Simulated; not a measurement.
# As2S2La2, r2SCAN: a self-consistent calculation at fixed positions

Program: an electronic-structure code (development build), plane waves with its own PAW datasets. The cell is a known structure type with other elements put in, then strained and with its atoms displaced. It was generated, and needn't be a real material.

## Input

Lengths are in Å, energies in eV and positions fractional. Keys for the starting density, mixing and convergence are left out.

```yaml
crystal:
  lattice:
    - [4.041817, -0.020791, 0.157792]
    - [-0.020791, 4.070741, 0.023985]
    - [0.332285, 0.050508, 8.378091]
  atoms:
    - { symbol: As, position: [0.925473, 0.9549, 0.994138] }
    - { symbol: As, position: [0.519652, 0.483257, 0.974501] }
    - { symbol: S, position: [0.575635, 0.974122, 0.616647] }
    - { symbol: S, position: [0.000691, 0.453353, 0.379484] }
    - { symbol: La, position: [0.578047, 0.900687, 0.280333] }
    - { symbol: La, position: [0.009313, 0.490554, 0.7366] }
kpoints:
  mp_grid: { grid: [5, 5, 2], shift: [0.0, 0.5, 0.5] }
magnetization:
  spin_polarized: false
scf:
  occupations: { method: fermi_dirac, width: 0.0192 }
  lower_state_search: "off"
hamiltonian:
  pseudopotentials: { kind: paw }
  xc: r2scan
basis:
  ecutwfc: 500
```

## Result

- Free energy: -24079.0956 eV per cell, -4013.1826 eV per atom (its zero depends on the PAW datasets)
- Energy extrapolated to zero smearing: -24079.0942 eV per cell
- Valence electrons: 64
- k-points at the start of the run: 25
- Spin: not polarised

Electrons near each atom are the smooth valence density's integral over a sphere (radii in Å: As 1.40, S 1.32, La 1.40). The spheres may overlap, only waves up to 11 Å⁻¹ are summed, and the values aren't ionic charges.

| Atom | Electrons |
|---|---|
| As 1 | 14.21 |
| As 2 | 14.18 |
| S 3 | 5.39 |
| S 4 | 5.41 |
| La 5 | 8.28 |
| La 6 | 8.30 |

Long-wave Fourier components of the smooth valence density, as its integral over the cell times exp(-iG·r), in electrons:

| h k l | d, Å | Re | Im |
|---|---|---|---|
| 0 0 1 | 8.358 | 17.4 | 2.84 |
| 0 0 2 | 4.179 | 12.0 | 5.91 |
| 0 1 0 | 4.070 | -1.46 | 4.80 |
| 1 0 0 | 4.032 | -0.01 | 11.1 |
| 1 0 1 | 3.749 | 0.56 | 8.94 |
| 0 1 1 | 3.678 | 1.60 | -4.54 |
| 0 1 -1 | 3.642 | -3.14 | 7.96 |
| 1 0 -1 | 3.525 | -1.93 | 1.13 |
| 1 0 2 | 3.023 | -1.55 | 4.95 |
| 0 1 2 | 2.934 | 1.58 | -5.73 |
| 0 1 -2 | 2.898 | 0.76 | 5.50 |
| 1 -1 0 | 2.880 | 9.56 | 5.60 |
| 1 1 0 | 2.849 | 4.97 | 6.10 |
| 1 0 -2 | 2.794 | -0.92 | 3.85 |

This state isn't known to be the ground state.
